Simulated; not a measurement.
# S4CdAl2, RPBE: a self-consistent calculation at fixed positions

Program: an electronic-structure code (development build), plane waves with its own PAW datasets. The cell is a known structure type with other elements put in, at an estimated volume, with no exact symmetry. It was generated, and needn't be a real material.

## Input

Lengths are in Å, energies in eV and positions fractional. Keys for the starting density, mixing and convergence are left out.

```yaml
crystal:
  lattice:
    - [-0.1146237, 5.43508912, 0.07025707]
    - [5.46075119, -0.1146237, 0.07733124]
    - [2.60134727, 2.59507685, -5.02072062]
  atoms:
    - { symbol: S, position: [0.366759, 0.381403, 0.741745] }
    - { symbol: S, position: [0.616182, 0.11271, 0.263252] }
    - { symbol: S, position: [0.889887, 0.876882, 0.733569] }
    - { symbol: S, position: [0.121232, 0.628628, 0.249009] }
    - { symbol: Cd, position: [0.498839, 0.500645, 0.002122] }
    - { symbol: Al, position: [0.746131, 0.249361, 0.503559] }
    - { symbol: Al, position: [0.004324, 0.001943, 0.996007] }
kpoints:
  mp_grid: { grid: [4, 4, 4], shift: [0.0, 0.0, 0.0] }
magnetization:
  spin_polarized: false
scf:
  occupations: { method: fermi_dirac }
  lower_state_search: "off"
hamiltonian:
  pseudopotentials: { kind: paw }
  xc: rpbe
basis:
  ecutwfc: 420
```

## Result

- Free energy: -12971.5252 eV per cell, -1853.0750 eV per atom (its zero depends on the PAW datasets)
- Energy extrapolated to zero smearing: -12971.5252 eV per cell
- Valence electrons: 50
- k-points at the start of the run: 36
- Spin: not polarised

Electrons near each atom are the smooth valence density's integral over a sphere (radii in Å: S 1.32, Cd 1.40, Al 1.40). The spheres may overlap, only waves up to 11 Å⁻¹ are summed, and the values aren't ionic charges.

| Atom | Electrons |
|---|---|
| S 1 | 5.53 |
| S 2 | 5.50 |
| S 3 | 5.50 |
| S 4 | 5.50 |
| Cd 5 | 19.13 |
| Al 6 | 2.33 |
| Al 7 | 2.29 |

Long-wave Fourier components of the smooth valence density, as its integral over the cell times exp(-iG·r), in electrons:

| h k l | d, Å | Re | Im |
|---|---|---|---|
| 0 0 1 | 5.092 | 16.0 | -0.19 |
| 0 1 0 | 4.868 | -15.1 | -0.97 |
| 1 0 0 | 4.845 | -15.0 | 0.69 |
| 0 1 1 | 4.752 | -15.5 | 1.42 |
| 1 0 1 | 4.739 | -14.8 | -1.15 |
| 1 -1 0 | 3.933 | 15.4 | 0.08 |
| 1 1 1 | 3.769 | 15.1 | -0.20 |
| 1 -1 1 | 3.115 | 14.5 | 11.4 |
| 1 -1 -1 | 3.110 | 14.7 | -11.1 |
| 1 1 0 | 3.087 | 14.6 | 11.3 |
| 1 1 2 | 2.975 | 14.7 | -10.8 |
| 0 1 -1 | 2.920 | -13.3 | 0.38 |
| 1 0 -1 | 2.913 | -13.0 | -1.06 |
| 0 1 2 | 2.845 | -12.3 | 0.17 |

This state isn't known to be the ground state.
